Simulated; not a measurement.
# OSC2NH7, HSE06: a self-consistent calculation at fixed positions

Program: an electronic-structure code (development build), plane waves with its own PAW datasets. The system is an isolated atom, molecule or cluster in a periodic box.

## Input

Lengths are in Å, energies in eV and positions fractional. Keys for the starting density, mixing and convergence are left out.

```yaml
crystal:
  lattice:
    - [12.53761, 0.0, 0.0]
    - [0.0, 10.340568, 0.0]
    - [0.0, 0.0, 10.812752]
  atoms:
    - { symbol: O, position: [0.325776176, 0.462419944, 0.571425255] }
    - { symbol: S, position: [0.44039227, 0.406667069, 0.629380029] }
    - { symbol: C, position: [0.52386174, 0.554436657, 0.596411165] }
    - { symbol: "N", position: [0.546771174, 0.551916262, 0.466720503] }
    - { symbol: C, position: [0.6327103, 0.46598806, 0.440536477] }
    - { symbol: H, position: [0.303143331, 0.5343187, 0.625510146] }
    - { symbol: H, position: [0.47520552, 0.632448371, 0.622307209] }
    - { symbol: H, position: [0.593267089, 0.547965951, 0.64849905] }
    - { symbol: H, position: [0.483413384, 0.533098504, 0.414295975] }
    - { symbol: H, position: [0.601837757, 0.367551629, 0.445086851] }
    - { symbol: H, position: [0.696856669, 0.477874818, 0.502501252] }
    - { symbol: H, position: [0.660538386, 0.473897716, 0.35150095] }
kpoints:
  mp_grid: { grid: [1, 1, 1], shift: [0, 0, 0] }
magnetization:
  spin_polarized: false
scf:
  occupations: { method: fermi_dirac, width: 0.0884 }
hamiltonian:
  pseudopotentials: { kind: paw }
  xc: hse06
basis:
  ecutwfc: 420
```

## Result

- Free energy: -2466.3194 eV per cell, -205.5266 eV per atom (its zero depends on the PAW datasets)
- Valence electrons: 32
- k-points at the start of the run: 1
- Spin: not polarised

Electrons near each atom are the smooth valence density's integral over a sphere (radii in Å: O 0.95, S 1.32, C 1.06, N 1.02, H 0.66). The spheres may overlap, only waves up to 11 Å⁻¹ are summed, and the values aren't ionic charges.

| Atom | Electrons |
|---|---|
| O 1 | 5.89 |
| S 2 | 5.84 |
| C 3 | 4.71 |
| N 4 | 5.63 |
| C 5 | 4.91 |
| H 6 | 1.00 |
| H 7 | 0.94 |
| H 8 | 0.95 |
| H 9 | 1.01 |
| H 10 | 0.89 |
| H 11 | 0.93 |
| H 12 | 0.97 |

Long-wave Fourier components of the smooth valence density, as its integral over the cell times exp(-iG·r), in electrons:

| h k l | d, Å | Re | Im |
|---|---|---|---|
| 1 0 0 | 12.538 | -23.8 | -0.81 |
| 0 0 1 | 10.813 | -25.8 | 6.84 |
| 0 1 0 | 10.341 | -28.1 | -2.19 |
| 1 0 1 | 8.188 | 24.7 | -5.14 |
| 1 0 -1 | 8.188 | 13.4 | 5.54 |
| 1 1 0 | 7.977 | 19.0 | 1.41 |
| 1 -1 0 | 7.977 | 22.3 | -0.12 |
| 0 1 1 | 7.473 | 24.0 | -4.22 |
| 0 1 -1 | 7.473 | 21.8 | 7.01 |
| 1 1 1 | 6.419 | -21.3 | 2.19 |
| 1 1 -1 | 6.419 | -9.55 | -2.98 |
| 1 -1 1 | 6.419 | -22.0 | 5.97 |
| 1 -1 -1 | 6.419 | -13.6 | -5.93 |
| 2 0 0 | 6.269 | 7.82 | -1.27 |

This state isn't known to be the ground state.
